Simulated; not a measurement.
# GeCH2Cl2, a composed functional: a self-consistent calculation at fixed positions

Program: an electronic-structure code (development build), plane waves with its own PAW datasets. The system is an isolated atom, molecule or cluster in a periodic box.

## Input

Lengths are in Å, energies in eV and positions fractional. Keys for the starting density, mixing and convergence are left out.

```yaml
crystal:
  lattice:
    - [12.812331, 0.0, 0.0]
    - [0.0, 15.182052, 0.0]
    - [0.0, 0.0, 12.541328]
  atoms:
    - { symbol: Ge, position: [0.520570829, 0.534712121, 0.476161302] }
    - { symbol: C, position: [0.453596661, 0.436473062, 0.531151231] }
    - { symbol: H, position: [0.6022561, 0.51515419, 0.406338665] }
    - { symbol: Cl, position: [0.473369108, 0.664338745, 0.536591682] }
    - { symbol: H, position: [0.3977439, 0.454921688, 0.593661335] }
    - { symbol: Cl, position: [0.486692625, 0.335661255, 0.481525508] }
kpoints:
  mp_grid: { grid: [1, 1, 1], shift: [0.0, 0.0, 0.0] }
magnetization:
  spin_polarized: false
scf:
  occupations: { method: gaussian, width: 0.0751 }
  lower_state_search: "off"
hamiltonian:
  pseudopotentials: { kind: paw }
  xc: { exchange: { b88: 0.43, rpw86: 0.57 }, correlation: pbe }
basis:
  ecutwfc: 420
```

## Result

- Free energy: -6781.3602 eV per cell, -1130.2267 eV per atom (its zero depends on the PAW datasets)
- Energy extrapolated to zero smearing: -6781.3602 eV per cell
- Valence electrons: 34
- k-points at the start of the run: 1
- Spin: not polarised

Electrons near each atom are the smooth valence density's integral over a sphere (radii in Å: Ge 1.40, C 1.06, H 0.66, Cl 1.28). The spheres may overlap, only waves up to 11 Å⁻¹ are summed, and the values aren't ionic charges.

| Atom | Electrons |
|---|---|
| Ge 1 | 13.50 |
| C 2 | 4.13 |
| H 3 | 0.76 |
| Cl 4 | 6.18 |
| H 5 | 0.85 |
| Cl 6 | 6.39 |

Long-wave Fourier components of the smooth valence density, as its integral over the cell times exp(-iG·r), in electrons:

| h k l | d, Å | Re | Im |
|---|---|---|---|
| 0 1 0 | 15.182 | -25.8 | 1.25 |
| 1 0 0 | 12.812 | -32.1 | -1.10 |
| 0 0 1 | 12.541 | -32.1 | -0.48 |
| 1 1 0 | 9.792 | 23.9 | -1.06 |
| 1 -1 0 | 9.792 | 24.9 | 1.43 |
| 0 1 1 | 9.669 | 23.4 | -0.26 |
| 0 1 -1 | 9.669 | 25.4 | -2.03 |
| 1 0 1 | 8.962 | 31.6 | 1.51 |
| 1 0 -1 | 8.962 | 29.2 | 0.51 |
| 1 1 1 | 7.718 | -22.7 | 0.30 |
| 1 1 -1 | 7.718 | -22.5 | 1.68 |
| 1 -1 1 | 7.718 | -25.7 | -2.36 |
| 1 -1 -1 | 7.718 | -21.5 | -0.23 |
| 0 2 0 | 7.591 | 9.92 | -2.48 |

This state isn't known to be the ground state.
